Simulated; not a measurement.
# Ca2F4, a composed functional: a self-consistent calculation at fixed positions

Program: an electronic-structure code (development build), plane waves with its own PAW datasets. The cell is strained, with displaced atoms. It was generated, and needn't be a real material.

## Input

Lengths are in Å, energies in eV and positions fractional. Keys for the starting density, mixing and convergence are left out.

```yaml
crystal:
  lattice:
    - [-2.751199, -0.011115, 2.756568]
    - [2.750074, 0.006507, 2.755443]
    - [0.017622, 5.477771, -0.004608]
  atoms:
    - { symbol: Ca, position: [0.981562, 0.998089, 0.010985] }
    - { symbol: Ca, position: [0.498378, 0.488875, 0.498322] }
    - { symbol: F, position: [0.991527, 0.501795, 0.256061] }
    - { symbol: F, position: [0.493803, 0.014913, 0.753767] }
    - { symbol: F, position: [0.999474, 0.484727, 0.733992] }
    - { symbol: F, position: [0.507889, 0.977488, 0.258605] }
kpoints:
  mp_grid: { grid: [5, 5, 4], shift: [0.0, 0.5, 0.5] }
magnetization:
  spin_polarized: false
scf:
  occupations: { method: fermi_dirac }
  lower_state_search: "off"
hamiltonian:
  pseudopotentials: { kind: paw }
  xc: { exchange: { pbe: 0.73, rpw86: 0.27 }, correlation: lyp }
basis:
  ecutwfc: 420
```

## Result

- Free energy: -6904.2273 eV per cell, -1150.7046 eV per atom (its zero depends on the PAW datasets)
- Energy extrapolated to zero smearing: -6904.2273 eV per cell
- Valence electrons: 48
- k-points at the start of the run: 50
- Spin: not polarised

Electrons near each atom are the smooth valence density's integral over a sphere (radii in Å: Ca 1.40, F 0.96). The spheres may overlap, only waves up to 11 Å⁻¹ are summed, and the values aren't ionic charges.

| Atom | Electrons |
|---|---|
| Ca 1 | 8.47 |
| Ca 2 | 8.53 |
| F 3 | 6.74 |
| F 4 | 6.73 |
| F 5 | 6.73 |
| F 6 | 6.74 |

Long-wave Fourier components of the smooth valence density, as its integral over the cell times exp(-iG·r), in electrons:

| h k l | d, Å | Re | Im |
|---|---|---|---|
| 0 0 1 | 5.478 | -1.16 | -0.62 |
| 1 0 0 | 3.894 | -0.05 | 1.13 |
| 0 1 0 | 3.893 | -0.05 | -0.62 |
| 1 0 -1 | 3.183 | 10.3 | 1.07 |
| 0 1 1 | 3.178 | 14.4 | 0.23 |
| 0 1 -1 | 3.168 | 10.4 | 0.73 |
| 1 0 1 | 3.166 | 12.0 | 0.34 |
| 1 1 0 | 2.756 | -10.7 | 0.15 |
| 1 -1 0 | 2.751 | -10.5 | 0.69 |
| 0 0 2 | 2.739 | -10.6 | -0.45 |
| 1 -1 -1 | 2.464 | -0.07 | 1.06 |
| 1 1 -1 | 2.464 | 1.17 | 0.65 |
| 1 1 1 | 2.460 | 0.37 | -0.04 |
| 1 -1 1 | 2.452 | 1.61 | 0.28 |

This state isn't known to be the ground state.
